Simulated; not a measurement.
# Ba2Ti2O6, r2SCAN: a self-consistent calculation at fixed positions

Program: an electronic-structure code (development build), plane waves with its own PAW datasets. The cell matches entry 9014273 of the Crystallography Open Database, at 1.038 times its volume per atom.

## Input

Lengths are in Å, energies in eV and positions fractional. Keys for the starting density, mixing and convergence are left out.

```yaml
crystal:
  lattice:
    - [4.03558777, 4.03558777, 0.0]
    - [4.03558777, -4.03558777, 0.0]
    - [0.0, 0.0, 4.07608539]
  atoms:
    - { symbol: Ba, position: [0.0, 0.0, 0.0] }
    - { symbol: Ba, position: [0.5, 0.5, 0.0] }
    - { symbol: Ti, position: [0.0, 0.5, 0.265], spin: 1.0 }
    - { symbol: Ti, position: [0.5, 0.0, 0.265], spin: 1.0 }
    - { symbol: O, position: [0.0, 0.5, 0.977] }
    - { symbol: O, position: [0.5, 0.0, 0.977] }
    - { symbol: O, position: [0.25, 0.25, 0.236] }
    - { symbol: O, position: [0.75, 0.75, 0.236] }
    - { symbol: O, position: [0.25, 0.75, 0.236] }
    - { symbol: O, position: [0.75, 0.25, 0.236] }
kpoints:
  mp_grid: { grid: [3, 3, 5], shift: [0.5, 0.5, 0.5] }
magnetization:
  spin_polarized: true
scf:
  occupations: { method: fermi_dirac, width: 0.0574 }
hamiltonian:
  pseudopotentials: { kind: paw }
  xc: r2scan
total_charge: 1
basis:
  ecutwfc: 500
```

## Result

- Free energy: -20344.4714 eV per cell, -2034.4471 eV per atom (its zero depends on the PAW datasets)
- Energy extrapolated to zero smearing: -20344.4442 eV per cell
- Valence electrons: 79
- k-points at the start of the run: 9
- Spin: collinear
- Total spin moment of the cell: about -1.0 μB

Electrons near each atom are the smooth valence density's integral over a sphere (radii in Å: Ba 1.40, Ti 1.40, O 0.95). The spheres may overlap, only waves up to 11 Å⁻¹ are summed, and the values aren't ionic charges. The spin moments are the program's own, from other spheres that don't overlap.

| Atom | Electrons | Spin moment, μB |
|---|---|---|
| Ba 1 | 7.80 | -0.04 |
| Ba 2 | 7.80 | -0.04 |
| Ti 3 | 15.16 | 0.01 |
| Ti 4 | 15.16 | 0.01 |
| O 5 | 7.26 | 0.00 |
| O 6 | 7.26 | 0.00 |
| O 7 | 5.82 | -0.21 |
| O 8 | 5.82 | -0.21 |
| O 9 | 5.82 | -0.21 |
| O 10 | 5.82 | -0.21 |

Long-wave Fourier components of the smooth valence density, as its integral over the cell times exp(-iG·r), in electrons:

| h k l | d, Å | Re | Im |
|---|---|---|---|
| 0 0 1 | 4.076 | 21.1 | -37.1 |
| 1 1 0 | 4.036 | -17.1 | 0.00 |
| 1 -1 0 | 4.036 | -17.1 | 0.00 |
| 1 1 1 | 2.868 | -0.73 | 13.1 |
| 1 1 -1 | 2.868 | -0.73 | -13.1 |
| 1 -1 1 | 2.868 | -0.73 | 13.1 |
| 1 -1 -1 | 2.868 | -0.73 | -13.1 |
| 0 2 0 | 2.854 | 11.6 | 0.00 |
| 2 0 0 | 2.854 | 11.6 | 0.00 |
| 0 2 1 | 2.338 | 8.54 | 4.03 |
| 0 2 -1 | 2.338 | 8.54 | -4.03 |
| 2 0 1 | 2.338 | 8.54 | 4.03 |
| 2 0 -1 | 2.338 | 8.54 | -4.03 |
| 0 0 2 | 2.038 | -13.8 | 1.81 |

This state isn't known to be the ground state.
